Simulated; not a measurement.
# Ge4Ca2Be4, r2SCAN: a self-consistent calculation at fixed positions

Program: an electronic-structure code (development build), plane waves with its own PAW datasets. The cell is strained, with displaced atoms. It was generated, and needn't be a real material.

## Input

Lengths are in Å, energies in eV and positions fractional. Keys for the starting density, mixing and convergence are left out.

```yaml
crystal:
  lattice:
    - [4.110024, 0.033698, -0.004582]
    - [0.033698, 4.133843, 0.001387]
    - [-0.011307, 0.003423, 10.11825]
  atoms:
    - { symbol: Ge, position: [0.245975, 0.273754, 0.363157] }
    - { symbol: Ge, position: [0.774697, 0.73625, 0.638377] }
    - { symbol: Ca, position: [0.254491, 0.230685, 0.742979] }
    - { symbol: Ca, position: [0.759555, 0.755708, 0.239737] }
    - { symbol: Be, position: [0.29952, 0.311377, 0.102717] }
    - { symbol: Be, position: [0.743312, 0.725058, 0.871789] }
    - { symbol: Ge, position: [0.712099, 0.246278, 0.990584] }
    - { symbol: Ge, position: [0.224442, 0.747296, 0.989902] }
    - { symbol: Be, position: [0.790811, 0.25717, 0.492302] }
    - { symbol: Be, position: [0.295135, 0.749472, 0.504431] }
kpoints:
  mp_grid: { grid: [5, 4, 2], shift: [0.5, 0.0, 0.0] }
magnetization:
  spin_polarized: false
scf:
  occupations: { method: fermi_dirac, width: 0.0587 }
  lower_state_search: "off"
hamiltonian:
  pseudopotentials: { kind: paw }
  xc: r2scan
basis:
  ecutwfc: 500
```

## Result

- Free energy: -21230.2669 eV per cell, -2123.0267 eV per atom (its zero depends on the PAW datasets)
- Energy extrapolated to zero smearing: -21230.2598 eV per cell
- Valence electrons: 84
- k-points at the start of the run: 22
- Spin: not polarised

Electrons near each atom are the smooth valence density's integral over a sphere (radii in Å: Ge 1.40, Ca 1.40, Be 1.31). The spheres may overlap, only waves up to 11 Å⁻¹ are summed, and the values aren't ionic charges.

| Atom | Electrons |
|---|---|
| Ge 1 | 13.06 |
| Ge 2 | 13.08 |
| Ca 3 | 8.49 |
| Ca 4 | 8.44 |
| Be 5 | 2.13 |
| Be 6 | 2.01 |
| Ge 7 | 13.16 |
| Ge 8 | 13.12 |
| Be 9 | 1.68 |
| Be 10 | 1.67 |

Long-wave Fourier components of the smooth valence density, as its integral over the cell times exp(-iG·r), in electrons:

| h k l | d, Å | Re | Im |
|---|---|---|---|
| 0 0 1 | 10.118 | 8.66 | 1.93 |
| 0 0 2 | 5.059 | 7.50 | 1.40 |
| 0 1 0 | 4.133 | -2.15 | 0.18 |
| 1 0 0 | 4.110 | 1.00 | -0.28 |
| 0 1 1 | 3.827 | -3.40 | 1.91 |
| 0 1 -1 | 3.825 | 6.13 | -0.53 |
| 1 0 -1 | 3.811 | 2.14 | 0.05 |
| 1 0 1 | 3.805 | -6.81 | 1.25 |
| 0 0 3 | 3.373 | 35.4 | 3.17 |
| 0 1 2 | 3.202 | 18.2 | -1.00 |
| 0 1 -2 | 3.200 | -19.4 | 0.13 |
| 1 0 -2 | 3.193 | -20.1 | 0.69 |
| 1 0 2 | 3.186 | 17.4 | -1.66 |
| 1 1 0 | 2.938 | -11.1 | 6.04 |

This state isn't known to be the ground state.
